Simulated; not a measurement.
# S4GeHgCu2, r2SCAN: a self-consistent calculation at fixed positions

Program: an electronic-structure code (development build), plane waves with its own PAW datasets. The cell is strained, with displaced atoms. It was generated, and needn't be a real material.

## Input

Lengths are in Å, energies in eV and positions fractional. Keys for the starting density, mixing and convergence are left out.

```yaml
crystal:
  lattice:
    - [-0.135646, 5.496502, 0.004611]
    - [5.627364, -0.135646, 0.025805]
    - [2.72107, 2.675999, -5.20234]
  atoms:
    - { symbol: S, position: [0.41482, 0.387723, 0.763682] }
    - { symbol: S, position: [0.609848, 0.151445, 0.243813] }
    - { symbol: S, position: [0.848666, 0.879916, 0.73757] }
    - { symbol: S, position: [0.143952, 0.599641, 0.292738] }
    - { symbol: Ge, position: [0.499399, 0.449832, 0.041418] }
    - { symbol: Hg, position: [0.015078, 0.97992, 0.024402] }
    - { symbol: Cu, position: [0.761832, 0.277443, 0.490879] }
    - { symbol: Cu, position: [0.263751, 0.789081, 0.46722] }
kpoints:
  mp_grid: { grid: [4, 4, 4], shift: [0.0, 0.5, 0.0] }
magnetization:
  spin_polarized: true
scf:
  occupations: { method: fermi_dirac, width: 0.0103 }
hamiltonian:
  pseudopotentials: { kind: paw }
  xc: r2scan
basis:
  ecutwfc: 500
```

## Result

- Free energy: -35018.0758 eV per cell, -4377.2595 eV per atom (its zero depends on the PAW datasets)
- Energy extrapolated to zero smearing: -35018.0758 eV per cell
- Valence electrons: 96
- k-points at the start of the run: 32
- Spin: collinear, with every site's spin moment under 0.01 μB

Electrons near each atom are the smooth valence density's integral over a sphere (radii in Å: S 1.32, Ge 1.40, Hg 1.40, Cu 1.40). The spheres may overlap, only waves up to 11 Å⁻¹ are summed, and the values aren't ionic charges.

| Atom | Electrons |
|---|---|
| S 1 | 5.46 |
| S 2 | 5.78 |
| S 3 | 5.33 |
| S 4 | 5.58 |
| Ge 5 | 13.47 |
| Hg 6 | 18.61 |
| Cu 7 | 18.71 |
| Cu 8 | 18.78 |

Long-wave Fourier components of the smooth valence density, as the integral over the cell of the density times exp(-iG·r), in electrons:

| h k l | d, Å | Re | Im |
|---|---|---|---|
| 0 0 1 | 5.217 | -6.82 | -9.91 |
| 0 1 0 | 4.969 | 5.23 | -2.66 |
| 0 1 1 | 4.930 | 5.27 | -1.73 |
| 1 0 0 | 4.864 | 2.52 | -0.89 |
| 1 0 1 | 4.856 | -1.06 | -1.07 |
| 1 -1 0 | 4.028 | -6.87 | -10.7 |
| 1 1 1 | 3.836 | -5.97 | 3.64 |
| 1 -1 1 | 3.196 | 49.8 | 8.40 |
| 1 -1 -1 | 3.180 | 53.5 | -12.9 |
| 1 1 0 | 3.102 | 51.0 | 5.88 |
| 1 1 2 | 3.079 | 49.2 | -16.3 |
| 0 1 -1 | 2.970 | 2.01 | -1.88 |
| 0 1 2 | 2.946 | -0.36 | -1.56 |
| 1 0 -1 | 2.941 | 5.67 | -1.69 |

This state isn't known to be the ground state.
